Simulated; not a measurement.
# Bi2O2I2, a composed functional: a self-consistent calculation at fixed positions

Program: an electronic-structure code (development build), plane waves with its own PAW datasets. The cell is strained, with displaced atoms. It was generated, and needn't be a real material.

## Input

Lengths are in Å, energies in eV and positions fractional. Keys for the starting density, mixing and convergence are left out.

```yaml
crystal:
  lattice:
    - [4.020686, 0.004765, -0.092129]
    - [0.004765, 3.970797, -0.035362]
    - [-0.20999, -0.080601, 9.309408]
  atoms:
    - { symbol: Bi, position: [0.994026, 0.502726, 0.129272] }
    - { symbol: Bi, position: [0.501224, 0.994264, 0.86876] }
    - { symbol: O, position: [0.998409, 0.993042, 0.002516] }
    - { symbol: O, position: [0.498549, 0.504814, 0.999507] }
    - { symbol: I, position: [0.995243, 0.493217, 0.665841] }
    - { symbol: I, position: [0.500211, 0.997108, 0.335511] }
kpoints:
  mp_grid: { grid: [3, 3, 1], shift: [0, 0, 0] }
magnetization:
  spin_polarized: false
scf:
  occupations: { method: cold, width: 0.0147 }
hamiltonian:
  pseudopotentials: { kind: paw }
  xc: { preset: r2scan0, exx: 0.35 }
basis:
  ecutwfc: 500
```

## Result

The hybrid ran on the mesh above. Its free energy and density were then corrected to a 5×5×2 mesh, by adding the change that an r2SCAN run showed between the two meshes.

- Free energy: -41007.9551 eV per cell, -6834.6592 eV per atom (its zero depends on the PAW datasets)
- Valence electrons: 76
- k-points at the start of the run: 5
- Spin: not polarised

Electrons near each atom are the smooth valence density's integral over a sphere (radii in Å: Bi 1.40, O 0.95, I 1.40). The spheres may overlap, only waves up to 11 Å⁻¹ are summed, and the values aren't ionic charges.

| Atom | Electrons |
|---|---|
| Bi 1 | 12.53 |
| Bi 2 | 12.51 |
| O 3 | 5.71 |
| O 4 | 5.71 |
| I 5 | 15.12 |
| I 6 | 15.12 |

Long-wave Fourier components of the smooth valence density, as its integral over the cell times exp(-iG·r), in electrons:

| h k l | d, Å | Re | Im |
|---|---|---|---|
| 0 0 1 | 9.301 | 14.1 | 0.10 |
| 0 0 2 | 4.651 | -3.73 | -0.03 |
| 1 0 0 | 4.018 | -0.01 | 0.81 |
| 0 1 0 | 3.970 | 0.00 | 0.61 |
| 1 0 -1 | 3.751 | 0.27 | -6.61 |
| 0 1 -1 | 3.675 | -0.68 | 7.68 |
| 0 1 1 | 3.629 | 0.31 | -5.95 |
| 1 0 1 | 3.629 | 0.08 | 6.71 |
| 1 0 -2 | 3.111 | -0.46 | 34.4 |
| 0 0 3 | 3.100 | 17.4 | -0.68 |
| 0 1 -2 | 3.046 | 0.64 | -33.1 |
| 0 1 2 | 2.994 | -0.72 | 33.4 |
| 1 0 2 | 2.974 | 0.52 | -33.3 |
| 1 1 0 | 2.826 | -25.0 | -1.07 |

This state isn't known to be the ground state.
